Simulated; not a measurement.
# Ca2Al2C10, r2SCAN: a self-consistent calculation at fixed positions

Program: an electronic-structure code (development build), plane waves with its own PAW datasets. The cell is a known structure type with other elements put in, at an estimated volume. It was generated, and needn't be a real material.

## Input

Lengths are in Å, energies in eV and positions fractional. Keys for the starting density, mixing and convergence are left out.

```yaml
crystal:
  lattice:
    - [4.127811, 2.993042, 0.0]
    - [4.127811, -2.993042, 0.0]
    - [2.947528, 0.0, -6.309496]
  atoms:
    - { symbol: Ca, position: [0.5424, 0.4576, 0.75] }
    - { symbol: Ca, position: [0.4576, 0.5424, 0.25] }
    - { symbol: Al, position: [0.0, 0.0, 0.0] }
    - { symbol: Al, position: [0.0, 0.0, 0.5] }
    - { symbol: C, position: [0.9422, 0.0578, 0.75] }
    - { symbol: C, position: [0.0578, 0.9422, 0.25] }
    - { symbol: C, position: [0.7283, 0.2945, 0.0263] }
    - { symbol: C, position: [0.7055, 0.2717, 0.4737] }
    - { symbol: C, position: [0.2717, 0.7055, 0.9737] }
    - { symbol: C, position: [0.2945, 0.7283, 0.5263] }
    - { symbol: C, position: [0.7611, 0.7967, 0.113] }
    - { symbol: C, position: [0.2033, 0.2389, 0.387] }
    - { symbol: C, position: [0.2389, 0.2033, 0.887] }
    - { symbol: C, position: [0.7967, 0.7611, 0.613] }
kpoints:
  mp_grid: { grid: [4, 4, 3], shift: [0.5, 0.5, 0.0] }
magnetization:
  spin_polarized: false
scf:
  occupations: { method: cold, width: 0.0214 }
  lower_state_search: "off"
hamiltonian:
  pseudopotentials: { kind: paw }
  xc: r2scan
basis:
  ecutwfc: 500
```

## Result

- Free energy: -7184.9705 eV per cell, -513.2122 eV per atom (its zero depends on the PAW datasets)
- Energy extrapolated to zero smearing: -7184.9701 eV per cell
- Valence electrons: 66
- k-points at the start of the run: 16
- Spin: not polarised

Electrons near each atom are the smooth valence density's integral over a sphere (radii in Å: Ca 1.40, Al 1.40, C 1.06). The spheres may overlap, only waves up to 11 Å⁻¹ are summed, and the values aren't ionic charges.

| Atom | Electrons |
|---|---|
| Ca 1 | 9.55 |
| Ca 2 | 9.55 |
| Al 3 | 6.25 |
| Al 4 | 6.25 |
| C 5 | 3.62 |
| C 6 | 3.62 |
| C 7 | 3.55 |
| C 8 | 3.55 |
| C 9 | 3.55 |
| C 10 | 3.55 |
| C 11 | 3.51 |
| C 12 | 3.51 |
| C 13 | 3.51 |
| C 14 | 3.51 |

Long-wave Fourier components of the smooth valence density, as its integral over the cell times exp(-iG·r), in electrons:

| h k l | d, Å | Re | Im |
|---|---|---|---|
| 0 1 0 | 4.674 | -5.97 | 0.00 |
| 1 0 0 | 4.674 | -5.97 | 0.00 |
| 0 1 1 | 4.345 | 4.01 | 0.00 |
| 1 0 1 | 4.345 | -4.01 | 0.00 |
| 1 1 0 | 3.740 | 22.1 | 0.00 |
| 0 1 -1 | 3.355 | -3.20 | 0.00 |
| 1 0 -1 | 3.355 | 3.20 | 0.00 |
| 1 1 2 | 3.159 | -4.55 | 0.00 |
| 0 0 2 | 3.155 | -4.61 | 0.00 |
| 0 1 2 | 3.010 | 15.4 | 0.00 |
| 1 0 2 | 3.010 | 15.4 | 0.00 |
| 1 -1 0 | 2.993 | 15.3 | 0.00 |
| 1 -1 1 | 2.704 | 3.37 | 0.00 |
| 1 -1 -1 | 2.704 | -3.37 | 0.00 |

This state isn't known to be the ground state.
